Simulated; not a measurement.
# BaYOs2O5, a composed functional: a self-consistent calculation at fixed positions

Program: an electronic-structure code (development build), plane waves with its own PAW datasets. The cell is a known structure type with other elements put in, then strained and with its atoms displaced. It was generated, and needn't be a real material.

## Input

Lengths are in Å, energies in eV and positions fractional. Keys for the starting density, mixing and convergence are left out.

```yaml
crystal:
  lattice:
    - [3.932015, 0.004628, 0.023388]
    - [0.004628, 3.959026, 0.019418]
    - [0.04508, 0.037428, 7.60503]
  atoms:
    - { symbol: Ba, position: [0.987482, 0.952454, 0.988155] }
    - { symbol: "Y", position: [0.083444, 0.038456, 0.492599] }
    - { symbol: Os, position: [0.509993, 0.486062, 0.269891] }
    - { symbol: Os, position: [0.474432, 0.469942, 0.755326] }
    - { symbol: O, position: [0.482178, 0.522258, 0.982618] }
    - { symbol: O, position: [0.02117, 0.544074, 0.29407] }
    - { symbol: O, position: [0.518315, 0.012748, 0.318523] }
    - { symbol: O, position: [0.98706, 0.504357, 0.687263] }
    - { symbol: O, position: [0.51546, 0.033066, 0.669368] }
kpoints:
  mp_grid: { grid: [5, 5, 3], shift: [0.5, 0.5, 0.5] }
magnetization:
  spin_polarized: false
scf:
  occupations: { method: fermi_dirac }
  lower_state_search: "off"
hamiltonian:
  pseudopotentials: { kind: paw }
  xc: { exchange: pbe, correlation: lyp }
basis:
  ecutwfc: 420
```

## Result

- Free energy: -35374.1638 eV per cell, -3930.4626 eV per atom (its zero depends on the PAW datasets)
- Energy extrapolated to zero smearing: -35374.0493 eV per cell
- Valence electrons: 83
- k-points at the start of the run: 38
- Spin: not polarised

Electrons near each atom are the smooth valence density's integral over a sphere (radii in Å: Ba 1.40, Y 1.40, Os 1.40, O 0.95). The spheres may overlap, only waves up to 11 Å⁻¹ are summed, and the values aren't ionic charges.

| Atom | Electrons |
|---|---|
| Ba 1 | 7.48 |
| Y 2 | 9.05 |
| Os 3 | 15.33 |
| Os 4 | 15.84 |
| O 5 | 5.89 |
| O 6 | 5.79 |
| O 7 | 5.84 |
| O 8 | 5.76 |
| O 9 | 5.81 |

Long-wave Fourier components of the smooth valence density, as its integral over the cell times exp(-iG·r), in electrons:

| h k l | d, Å | Re | Im |
|---|---|---|---|
| 0 0 1 | 7.604 | -5.96 | 0.45 |
| 0 1 0 | 3.959 | -15.8 | -2.43 |
| 1 0 0 | 3.932 | -16.5 | -3.86 |
| 0 0 2 | 3.802 | -18.9 | 4.51 |
| 0 1 1 | 3.526 | -4.27 | 3.12 |
| 1 0 1 | 3.510 | -2.23 | 2.04 |
| 0 1 -1 | 3.498 | -9.25 | 4.30 |
| 1 0 -1 | 3.476 | -4.84 | 2.63 |
| 1 1 0 | 2.793 | 10.3 | 4.35 |
| 1 -1 0 | 2.787 | 11.4 | -3.86 |
| 0 1 2 | 2.756 | 20.0 | 0.05 |
| 1 0 2 | 2.750 | 18.2 | -5.23 |
| 0 1 -2 | 2.729 | 21.3 | 4.23 |
| 1 0 -2 | 2.717 | 16.2 | 1.03 |

This state isn't known to be the ground state.
